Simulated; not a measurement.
# O4Tm2Rb2, r2SCAN: a self-consistent calculation at fixed positions

Program: an electronic-structure code (development build), plane waves with its own PAW datasets. The cell is disordered. It was generated, and needn't be a real material.

## Input

Lengths are in Å, energies in eV and positions fractional. Keys for the starting density, mixing and convergence are left out.

```yaml
crystal:
  lattice:
    - [5.878869, -0.099731, 0.385157]
    - [0.23021, 5.392909, 0.180568]
    - [-0.300816, 1.254787, 4.661789]
  atoms:
    - { symbol: O, position: [0.569303, 0.668945, 0.222435] }
    - { symbol: O, position: [0.15482, 0.90846, 0.465541] }
    - { symbol: O, position: [0.763311, 0.198239, 0.704016] }
    - { symbol: O, position: [0.253156, 0.636773, 0.684484] }
    - { symbol: Tm, position: [0.66583, 0.592061, 0.782768] }
    - { symbol: Tm, position: [0.020647, 0.351696, 0.327532] }
    - { symbol: Rb, position: [0.097291, 0.938999, 0.95506] }
    - { symbol: Rb, position: [0.526372, 0.118556, 0.311779] }
kpoints:
  mp_grid: { grid: [3, 4, 4], shift: [0.0, 0.0, 0.0] }
magnetization:
  spin_polarized: false
scf:
  occupations: { method: gaussian, width: 0.0961 }
  lower_state_search: standard
hamiltonian:
  pseudopotentials: { kind: paw }
  xc: r2scan
basis:
  ecutwfc: 500
```

## Result

- Free energy: -34673.2002 eV per cell, -4334.1500 eV per atom (its zero depends on the PAW datasets)
- Energy extrapolated to zero smearing: -34673.1098 eV per cell
- Valence electrons: 88
- k-points at the start of the run: 26
- Spin: not polarised

Electrons near each atom are the smooth valence density's integral over a sphere (radii in Å: O 0.95, Tm 1.40, Rb 1.40). The spheres may overlap, only waves up to 11 Å⁻¹ are summed, and the values aren't ionic charges.

| Atom | Electrons |
|---|---|
| O 1 | 5.55 |
| O 2 | 5.61 |
| O 3 | 5.64 |
| O 4 | 5.50 |
| Tm 5 | 20.87 |
| Tm 6 | 20.90 |
| Rb 7 | 7.68 |
| Rb 8 | 7.64 |

Long-wave Fourier components of the smooth valence density, as the integral over the cell of the density times exp(-iG·r), in electrons:

| h k l | d, Å | Re | Im |
|---|---|---|---|
| 1 0 0 | 5.890 | 6.91 | 9.94 |
| 0 1 0 | 5.169 | -17.0 | -0.22 |
| 0 0 1 | 4.631 | -9.38 | 1.31 |
| 0 1 1 | 4.085 | -18.6 | 2.93 |
| 1 1 0 | 3.944 | 2.98 | -30.6 |
| 1 -1 0 | 3.828 | 1.47 | 3.54 |
| 1 0 -1 | 3.662 | 6.76 | 19.5 |
| 1 0 1 | 3.619 | -21.7 | -7.70 |
| 1 1 1 | 3.377 | 4.11 | 19.4 |
| 1 -1 -1 | 3.336 | -1.87 | -22.5 |
| 0 1 -1 | 3.040 | 18.3 | 15.2 |
| 2 0 0 | 2.945 | 5.19 | -29.6 |
| 1 1 -1 | 2.730 | 2.73 | -17.7 |
| 1 -1 1 | 2.674 | 25.8 | 6.08 |

This state isn't known to be the ground state. Spin polarisation was switched off, and a magnetic state may lie much lower.
